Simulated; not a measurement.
# Rb4Se6Ge2, PBE: a self-consistent calculation at fixed positions

Program: an electronic-structure code (development build), plane waves with its own PAW datasets. The cell is a slab in vacuum. It was generated, and needn't be a real material.

## Input

Lengths are in Å, energies in eV and positions fractional. Keys for the starting density, mixing and convergence are left out.

```yaml
crystal:
  lattice:
    - [6.976419, 0.0, 0.0]
    - [3.235672, -8.41486, 0.0]
    - [0.0, 0.0, 14.180991]
  atoms:
    - { symbol: Rb, position: [0.750945, 0.806735, 0.076987] }
    - { symbol: Rb, position: [0.086838, 0.141647, 0.138525] }
    - { symbol: Se, position: [0.898859, 0.535009, 0.25703] }
    - { symbol: Se, position: [0.529809, 0.297441, 0.437598] }
    - { symbol: Ge, position: [0.814011, 0.720398, 0.373055] }
    - { symbol: Ge, position: [0.632772, 0.104925, 0.307158] }
    - { symbol: Se, position: [0.980557, 0.927159, 0.332863] }
    - { symbol: Se, position: [0.416647, 0.920475, 0.34501] }
    - { symbol: Rb, position: [0.373612, 0.564824, 0.253132] }
    - { symbol: Rb, position: [0.037286, 0.269307, 0.445529] }
    - { symbol: Se, position: [0.258648, 0.770699, 0.047274] }
    - { symbol: Se, position: [0.552179, 0.174738, 0.157716] }
kpoints:
  mp_grid: { grid: [3, 2, 1], shift: [0.5, 0.5, 0.0] }
magnetization:
  spin_polarized: false
scf:
  occupations: { method: fermi_dirac, width: 0.0396 }
  lower_state_search: "off"
hamiltonian:
  pseudopotentials: { kind: paw }
  xc: pbe
basis:
  ecutwfc: 420
```

## Result

- Free energy: -54480.5393 eV per cell, -4540.0449 eV per atom (its zero depends on the PAW datasets)
- Energy extrapolated to zero smearing: -54480.4865 eV per cell
- Valence electrons: 160
- k-points at the start of the run: 3
- Spin: not polarised

Electrons near each atom are the smooth valence density's integral over a sphere (radii in Å: Rb 1.40, Se 1.40, Ge 1.40). The spheres may overlap, only waves up to 11 Å⁻¹ are summed, and the values aren't ionic charges.

| Atom | Electrons |
|---|---|
| Rb 1 | 7.45 |
| Rb 2 | 7.45 |
| Se 3 | 15.07 |
| Se 4 | 14.91 |
| Ge 5 | 12.77 |
| Ge 6 | 13.04 |
| Se 7 | 14.99 |
| Se 8 | 14.85 |
| Rb 9 | 7.45 |
| Rb 10 | 7.44 |
| Se 11 | 14.77 |
| Se 12 | 15.11 |

Long-wave Fourier components of the smooth valence density, as its integral over the cell times exp(-iG·r), in electrons:

| h k l | d, Å | Re | Im |
|---|---|---|---|
| 0 0 1 | 14.181 | -17.7 | -111 |
| 0 1 0 | 8.415 | 24.0 | 5.91 |
| 0 1 1 | 7.237 | 4.30 | -1.51 |
| 0 1 -1 | 7.237 | -2.83 | 34.0 |
| 0 0 2 | 7.090 | -19.5 | 29.1 |
| 1 0 0 | 6.512 | -11.1 | 13.4 |
| 1 1 0 | 6.375 | -4.25 | 21.1 |
| 1 0 1 | 5.918 | 17.9 | -11.0 |
| 1 0 -1 | 5.918 | -15.0 | -22.6 |
| 1 1 1 | 5.814 | 27.5 | 4.54 |
| 1 1 -1 | 5.814 | -5.65 | -15.8 |
| 0 1 2 | 5.422 | -10.7 | 8.67 |
| 0 1 -2 | 5.422 | 6.77 | -7.94 |
| 1 0 2 | 4.796 | -18.9 | -14.7 |

This state isn't known to be the ground state.
